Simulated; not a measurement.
# F2Cl4, BLYP: a self-consistent calculation at fixed positions

Program: an electronic-structure code (development build), plane waves with its own PAW datasets. The cell is a known structure type with other elements put in, at an estimated volume. It was generated, and needn't be a real material.

## Input

Lengths are in Å, energies in eV and positions fractional. Keys for the starting density, mixing and convergence are left out.

```yaml
crystal:
  lattice:
    - [5.885061, 0.0, 0.0]
    - [0.0, 6.525384, 0.0]
    - [0.0, 0.0, 3.436072]
  atoms:
    - { symbol: F, position: [0.0, 0.0, 0.0] }
    - { symbol: F, position: [0.5, 0.5, 0.5] }
    - { symbol: Cl, position: [0.278, 0.362, 0.0] }
    - { symbol: Cl, position: [0.722, 0.638, 0.0] }
    - { symbol: Cl, position: [0.778, 0.138, 0.5] }
    - { symbol: Cl, position: [0.222, 0.862, 0.5] }
kpoints:
  mp_grid: { grid: [3, 3, 5], shift: [0.0, 0.0, 0.0] }
magnetization:
  spin_polarized: false
scf:
  occupations: { method: tetrahedron }
  lower_state_search: "off"
hamiltonian:
  pseudopotentials: { kind: paw }
  xc: blyp
basis:
  ecutwfc: 420
```

## Result

- Free energy: -5950.2961 eV per cell, -991.7160 eV per atom (its zero depends on the PAW datasets)
- Valence electrons: 42
- k-points at the start of the run: 12
- Spin: not polarised

Electrons near each atom are the smooth valence density's integral over a sphere (radii in Å: F 0.96, Cl 1.28). The spheres may overlap, only waves up to 11 Å⁻¹ are summed, and the values aren't ionic charges.

| Atom | Electrons |
|---|---|
| F 1 | 6.43 |
| F 2 | 6.43 |
| Cl 3 | 5.83 |
| Cl 4 | 5.83 |
| Cl 5 | 5.83 |
| Cl 6 | 5.83 |

Long-wave Fourier components of the smooth valence density, as its integral over the cell times exp(-iG·r), in electrons:

| h k l | d, Å | Re | Im |
|---|---|---|---|
| 1 1 0 | 4.370 | 14.4 | 0.00 |
| 1 -1 0 | 4.370 | 14.4 | 0.00 |
| 0 2 0 | 3.263 | 8.67 | 0.00 |
| 0 1 1 | 3.040 | 1.80 | 0.00 |
| 0 1 -1 | 3.040 | 1.80 | 0.00 |
| 1 0 1 | 2.967 | 8.29 | 0.00 |
| 1 0 -1 | 2.967 | 8.29 | 0.00 |
| 2 0 0 | 2.942 | -1.76 | 0.00 |
| 1 2 0 | 2.853 | 11.9 | 0.00 |
| 1 -2 0 | 2.853 | -11.9 | 0.00 |
| 1 1 1 | 2.701 | -8.71 | 0.00 |
| 1 1 -1 | 2.701 | -8.71 | 0.00 |
| 1 -1 1 | 2.701 | 8.71 | 0.00 |
| 1 -1 -1 | 2.701 | 8.71 | 0.00 |

This state isn't known to be the ground state.
